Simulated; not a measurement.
# CH4, PBE: a self-consistent calculation at fixed positions

Program: an electronic-structure code (development build), plane waves with its own PAW datasets. The system is an isolated atom, molecule or cluster in a periodic box.

## Input

Lengths are in Å, energies in eV and positions fractional. Keys for the starting density, mixing and convergence are left out.

```yaml
crystal:
  lattice:
    - [9.212375, 0.0, 0.0]
    - [0.0, 8.846823, 0.0]
    - [0.0, 0.0, 9.106914]
  atoms:
    - { symbol: C, position: [0.509418342, 0.492506904, 0.504043861] }
    - { symbol: H, position: [0.524066183, 0.420955164, 0.5910672] }
    - { symbol: H, position: [0.40425144, 0.553934149, 0.507482334] }
    - { symbol: H, position: [0.525699079, 0.431232857, 0.4089328] }
    - { symbol: H, position: [0.59574856, 0.579044836, 0.512765683] }
kpoints:
  mp_grid: { grid: [1, 1, 1], shift: [0.0, 0.0, 0.0] }
magnetization:
  spin_polarized: true
scf:
  occupations: { method: gaussian, width: 0.074 }
hamiltonian:
  pseudopotentials: { kind: paw }
  xc: pbe
total_charge: 1
basis:
  ecutwfc: 420
```

## Result

- Free energy: -304.0783 eV per cell, -60.8157 eV per atom (its zero depends on the PAW datasets)
- Energy extrapolated to zero smearing: -304.0783 eV per cell
- Valence electrons: 7
- k-points at the start of the run: 1
- Spin: collinear
- Total spin moment of the cell: about 1.0 μB

Electrons near each atom are the smooth valence density's integral over a sphere (radii in Å: C 1.06, H 0.66). The spheres may overlap, only waves up to 11 Å⁻¹ are summed, and the values aren't ionic charges. The spin moments are the program's own, from other spheres that don't overlap.

| Atom | Electrons | Spin moment, μB |
|---|---|---|
| C 1 | 4.49 | 0.10 |
| H 2 | 0.91 | 0.02 |
| H 3 | 0.74 | 0.09 |
| H 4 | 0.93 | 0.00 |
| H 5 | 0.66 | 0.19 |

Long-wave Fourier components of the smooth valence density, as its integral over the cell times exp(-iG·r), in electrons:

| h k l | d, Å | Re | Im |
|---|---|---|---|
| 1 0 0 | 9.212 | -6.46 | 0.43 |
| 0 0 1 | 9.107 | -6.42 | 0.17 |
| 0 1 0 | 8.847 | -6.38 | -0.33 |
| 1 0 1 | 6.476 | 5.89 | -0.52 |
| 1 0 -1 | 6.476 | 5.95 | -0.23 |
| 1 1 0 | 6.381 | 6.00 | 0.00 |
| 1 -1 0 | 6.381 | 5.79 | -0.75 |
| 0 1 1 | 6.346 | 5.84 | 0.08 |
| 0 1 -1 | 6.346 | 5.88 | 0.36 |
| 1 1 1 | 5.226 | -5.46 | 0.17 |
| 1 1 -1 | 5.226 | -5.54 | -0.07 |
| 1 -1 1 | 5.226 | -5.31 | 0.72 |
| 1 -1 -1 | 5.226 | -5.33 | 0.47 |
| 2 0 0 | 4.606 | 5.09 | -0.76 |

This state isn't known to be the ground state.
